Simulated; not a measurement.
# OsZnBa2O6, r2SCAN +U with spin-orbit coupling: a self-consistent calculation at fixed positions

Program: an electronic-structure code (development build), plane waves with its own PAW datasets. The cell is a known structure type with other elements put in, at an estimated volume. It was generated, and needn't be a real material.

## Input

Lengths are in Å, energies in eV and positions fractional. Keys for the starting density, mixing and convergence are left out.

```yaml
crystal:
  lattice:
    - [0.0, 4.06579875, 4.06579875]
    - [4.06579875, 0.0, 4.06579875]
    - [4.06579875, 4.06579875, 0.0]
  atoms:
    - { symbol: Os, position: [0.0, 0.0, 0.0] }
    - { symbol: Zn, position: [0.5, 0.5, 0.5] }
    - { symbol: Ba, position: [0.25, 0.25, 0.25] }
    - { symbol: Ba, position: [0.75, 0.75, 0.75] }
    - { symbol: O, position: [0.76071138, 0.23928862, 0.23928862] }
    - { symbol: O, position: [0.23928862, 0.76071138, 0.76071138] }
    - { symbol: O, position: [0.23928862, 0.76071138, 0.23928862] }
    - { symbol: O, position: [0.76071138, 0.23928862, 0.76071138] }
    - { symbol: O, position: [0.23928862, 0.23928862, 0.76071138] }
    - { symbol: O, position: [0.76071138, 0.76071138, 0.23928862] }
kpoints:
  mp_grid: { grid: [4, 4, 4], shift: [0.0, 0.0, 0.0] }
magnetization:
  noncollinear: true
  spin_orbit: true
scf:
  occupations: { method: fermi_dirac, width: 0.0158 }
hamiltonian:
  pseudopotentials: { kind: paw_fr }
  xc: r2scan
  hubbard:
    projectors: all-electron-ortho-atomic
    sites: [{ species: Os, l: d, u_eff: 2.47 }]
basis:
  ecutwfc: 500
```

## Result

- Free energy: -30012.7787 eV per cell, -3001.2779 eV per atom (its zero depends on the PAW datasets)
- Energy extrapolated to zero smearing: -30012.7787 eV per cell
- Valence electrons: 84
- k-points at the start of the run: 36 (the crystal's symmetry wasn't imposed)
- Spin: spinor wavefunctions, with every site's spin moment under 0.01 μB

Electrons near each atom are the smooth valence density's integral over a sphere (radii in Å: Os 1.40, Zn 1.40, Ba 1.40, O 0.95). The spheres may overlap, only waves up to 11 Å⁻¹ are summed, and the values aren't ionic charges.

| Atom | Electrons |
|---|---|
| Os 1 | 15.61 |
| Zn 2 | 11.38 |
| Ba 3 | 7.40 |
| Ba 4 | 7.40 |
| O 5 | 5.73 |
| O 6 | 5.73 |
| O 7 | 5.73 |
| O 8 | 5.73 |
| O 9 | 5.73 |
| O 10 | 5.73 |

Eigenvalues of the Hubbard occupation matrices (spin and orbital together):

- Os 1 5d: 0.44 0.44 0.44 0.44 0.46 0.46 0.58 0.58 0.94 0.94

Long-wave Fourier components of the smooth valence density, as its integral over the cell times exp(-iG·r), in electrons:

| h k l | d, Å | Re | Im |
|---|---|---|---|
| 0 0 1 | 4.695 | 4.28 | 0.00 |
| 0 1 0 | 4.695 | 4.28 | 0.00 |
| 1 0 0 | 4.695 | 4.28 | 0.00 |
| 1 1 1 | 4.695 | 4.27 | 0.00 |
| 0 1 1 | 4.066 | 20.6 | 0.00 |
| 1 0 1 | 4.066 | 20.6 | 0.00 |
| 1 1 0 | 4.066 | 20.6 | 0.00 |
| 0 1 -1 | 2.875 | 14.3 | 0.00 |
| 1 0 -1 | 2.875 | 14.3 | 0.00 |
| 1 1 2 | 2.875 | 14.3 | 0.00 |
| 1 2 1 | 2.875 | 14.3 | 0.00 |
| 1 -1 0 | 2.875 | 14.3 | 0.00 |
| 2 1 1 | 2.875 | 14.3 | 0.00 |
| 0 1 2 | 2.452 | -1.00 | 0.00 |

A later search on this cell and these settings reached a state 45 meV per atom lower, so the state above isn't the ground state.
